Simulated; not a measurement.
# IrY, a composed functional: a self-consistent calculation at fixed positions

Program: an electronic-structure code (development build), plane waves with its own PAW datasets. The cell is a known structure type with other elements put in, at an estimated volume. It was generated, and needn't be a real material.

## Input

Lengths are in Å, energies in eV and positions fractional. Keys for the starting density, mixing and convergence are left out.

```yaml
crystal:
  lattice:
    - [4.10231821, 0.0, 0.0]
    - [0.0, 4.10231821, 0.0]
    - [0.0, 0.0, 4.10231821]
  atoms:
    - { symbol: Ir, position: [0.0, 0.0, 0.0] }
    - { symbol: "Y", position: [0.5, 0.5, 0.5] }
kpoints:
  mp_grid: { grid: [5, 5, 5], shift: [0.0, 0.0, 0.0] }
magnetization:
  spin_polarized: false
scf:
  occupations: { method: gaussian, width: 0.0834 }
  lower_state_search: "off"
hamiltonian:
  pseudopotentials: { kind: paw }
  xc: { exchange: { slater: 0.32, rpbe: 0.68 }, correlation: pbesol }
basis:
  ecutwfc: 420
```

## Result

- Free energy: -15655.8073 eV per cell, -7827.9037 eV per atom (its zero depends on the PAW datasets)
- Energy extrapolated to zero smearing: -15655.8073 eV per cell
- Valence electrons: 28
- k-points at the start of the run: 10
- Spin: not polarised

Electrons near each atom are the smooth valence density's integral over a sphere (radii in Å: Ir 1.40, Y 1.40). The spheres may overlap, only waves up to 11 Å⁻¹ are summed, and the values aren't ionic charges.

| Atom | Electrons |
|---|---|
| Ir 1 | 15.45 |
| Y 2 | 8.53 |

Long-wave Fourier components of the smooth valence density, as its integral over the cell times exp(-iG·r), in electrons:

| h k l | d, Å | Re | Im |
|---|---|---|---|
| 0 0 1 | 4.102 | 5.83 | 0.00 |
| 0 1 0 | 4.102 | 5.83 | 0.00 |
| 1 0 0 | 4.102 | 5.83 | 0.00 |
| 0 1 1 | 2.901 | 14.5 | 0.00 |
| 0 1 -1 | 2.901 | 14.5 | 0.00 |
| 1 0 1 | 2.901 | 14.5 | 0.00 |
| 1 0 -1 | 2.901 | 14.5 | 0.00 |
| 1 1 0 | 2.901 | 14.5 | 0.00 |
| 1 -1 0 | 2.901 | 14.5 | 0.00 |
| 1 1 1 | 2.369 | 3.55 | 0.00 |
| 1 1 -1 | 2.369 | 3.55 | 0.00 |
| 1 -1 1 | 2.369 | 3.55 | 0.00 |
| 1 -1 -1 | 2.369 | 3.55 | 0.00 |
| 0 0 2 | 2.051 | 8.96 | 0.00 |

This state isn't known to be the ground state.
